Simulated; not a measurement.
# VTa, PBE0: a self-consistent calculation at fixed positions

Program: an electronic-structure code (development build), plane waves with its own PAW datasets. The cell is a known structure type with other elements put in, at an estimated volume. It was generated, and needn't be a real material.

## Input

Lengths are in Å, energies in eV and positions fractional. Keys for the starting density, mixing and convergence are left out.

```yaml
crystal:
  lattice:
    - [3.128353, 0.0, 0.0]
    - [0.0, 3.128353, 0.0]
    - [0.0, 0.0, 3.178922]
  atoms:
    - { symbol: V, position: [0.0, 0.0, 0.0], spin: 2.0 }
    - { symbol: Ta, position: [0.5, 0.5, 0.5], spin: 0.0 }
kpoints:
  mp_grid: { grid: [6, 6, 6], shift: [0, 0, 0] }
magnetization:
  spin_polarized: true
scf:
  occupations: { method: fermi_dirac }
hamiltonian:
  pseudopotentials: { kind: paw }
  xc: pbe0
basis:
  ecutwfc: 420
```

## Result

- Free energy: -12841.5737 eV per cell, -6420.7868 eV per atom (its zero depends on the PAW datasets)
- Energy extrapolated to zero smearing: -12841.5658 eV per cell
- Valence electrons: 26
- k-points at the start of the run: 40
- Spin: collinear
- Total spin moment of the cell: about 2.0 μB

Electrons near each atom are the smooth valence density's integral over a sphere (radii in Å: V 1.40, Ta 1.40). The spheres may overlap, only waves up to 11 Å⁻¹ are summed, and the values aren't ionic charges. The spin moments are the program's own, from other spheres that don't overlap.

| Atom | Electrons | Spin moment, μB |
|---|---|---|
| V 1 | 12.52 | 1.71 |
| Ta 2 | 11.33 | -0.06 |

Long-wave Fourier components of the smooth valence density, as its integral over the cell times exp(-iG·r), in electrons:

| h k l | d, Å | Re | Im |
|---|---|---|---|
| 0 0 1 | 3.179 | 1.71 | 0.00 |
| 0 1 0 | 3.128 | 1.76 | 0.00 |
| 1 0 0 | 3.128 | 1.76 | 0.00 |
| 0 1 1 | 2.230 | 10.6 | 0.00 |
| 0 1 -1 | 2.230 | 10.6 | 0.00 |
| 1 0 1 | 2.230 | 10.6 | 0.00 |
| 1 0 -1 | 2.230 | 10.6 | 0.00 |
| 1 1 0 | 2.212 | 10.4 | 0.00 |
| 1 -1 0 | 2.212 | 10.4 | 0.00 |
| 1 1 1 | 1.816 | 2.25 | 0.00 |
| 1 1 -1 | 1.816 | 2.25 | 0.00 |
| 1 -1 1 | 1.816 | 2.25 | 0.00 |
| 1 -1 -1 | 1.816 | 2.25 | 0.00 |
| 0 0 2 | 1.589 | 6.05 | 0.00 |

This state isn't known to be the ground state.
